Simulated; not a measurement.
# ErCrO2, LDA with spin-orbit coupling: a self-consistent calculation at fixed positions

Program: an electronic-structure code (development build), plane waves with its own PAW datasets. The cell is a known structure type with other elements put in, at an estimated volume. It was generated, and needn't be a real material.

## Input

Lengths are in Å, energies in eV and positions fractional. Keys for the starting density, mixing and convergence are left out.

```yaml
crystal:
  lattice:
    - [3.86889219, 0.0, 0.0]
    - [0.0, 3.86889219, 0.0]
    - [0.0, 0.0, 3.36843566]
  atoms:
    - { symbol: Er, position: [0.5, 0.5, 0.5], spin: 3, spin_axis: [0.0, 0.0, 1.0] }
    - { symbol: Cr, position: [0.0, 0.0, 0.0], spin: -3, spin_axis: [0.0, 0.0, 1.0] }
    - { symbol: O, position: [0.5, 0.0, 0.0] }
    - { symbol: O, position: [0.0, 0.5, 0.0] }
kpoints:
  mp_grid: { grid: [5, 5, 5], shift: [0.5, 0.5, 0.5] }
magnetization:
  noncollinear: true
  spin_orbit: true
scf:
  occupations: { method: fermi_dirac }
hamiltonian:
  pseudopotentials: { kind: paw_fr }
  xc: lda
basis:
  ecutwfc: 420
```

## Result

- Free energy: -16314.0183 eV per cell, -4078.5046 eV per atom (its zero depends on the PAW datasets)
- Energy extrapolated to zero smearing: -16313.8630 eV per cell
- Valence electrons: 48
- k-points at the start of the run: 18
- Spin: spinor wavefunctions
- Total spin moment of the cell: about (0.0, 0.0, -0.2) μB

Electrons near each atom are the smooth valence density's integral over a sphere (radii in Å: Er 1.40, Cr 1.40, O 0.95). The spheres may overlap, only waves up to 11 Å⁻¹ are summed, and the values aren't ionic charges. The spin moments are the program's own, under a smooth weight round each atom that overlaps its neighbours', so an atom can show some of a neighbour's spin and they needn't add up to the total.

| Atom | Electrons | Spin moment (x, y, z), μB |
|---|---|---|
| Er 1 | 19.96 | 0.00, 0.00, 2.19 |
| Cr 2 | 14.13 | 0.00, 0.00, -2.14 |
| O 3 | 5.70 | 0.00, 0.00, -0.27 |
| O 4 | 5.70 | 0.00, 0.00, -0.27 |

Long-wave Fourier components of the smooth valence density, as its integral over the cell times exp(-iG·r), in electrons:

| h k l | d, Å | Re | Im |
|---|---|---|---|
| 0 1 0 | 3.869 | -5.86 | 0.00 |
| 1 0 0 | 3.869 | -5.86 | 0.00 |
| 0 0 1 | 3.368 | 3.85 | 0.00 |
| 1 1 0 | 2.736 | 14.1 | 0.00 |
| 1 -1 0 | 2.736 | 14.1 | 0.00 |
| 0 1 1 | 2.541 | 21.1 | 0.00 |
| 0 1 -1 | 2.541 | 21.1 | 0.00 |
| 1 0 1 | 2.541 | 21.1 | 0.00 |
| 1 0 -1 | 2.541 | 21.1 | 0.00 |
| 1 1 1 | 2.124 | -10.4 | 0.00 |
| 1 1 -1 | 2.124 | -10.4 | 0.00 |
| 1 -1 1 | 2.124 | -10.4 | 0.00 |
| 1 -1 -1 | 2.124 | -10.4 | 0.00 |
| 0 2 0 | 1.934 | 22.0 | 0.00 |

A later search on this cell and these settings reached a lower state, so the state above isn't the ground state. An open f shell has many self-consistent states, and a run often ends in a higher one.
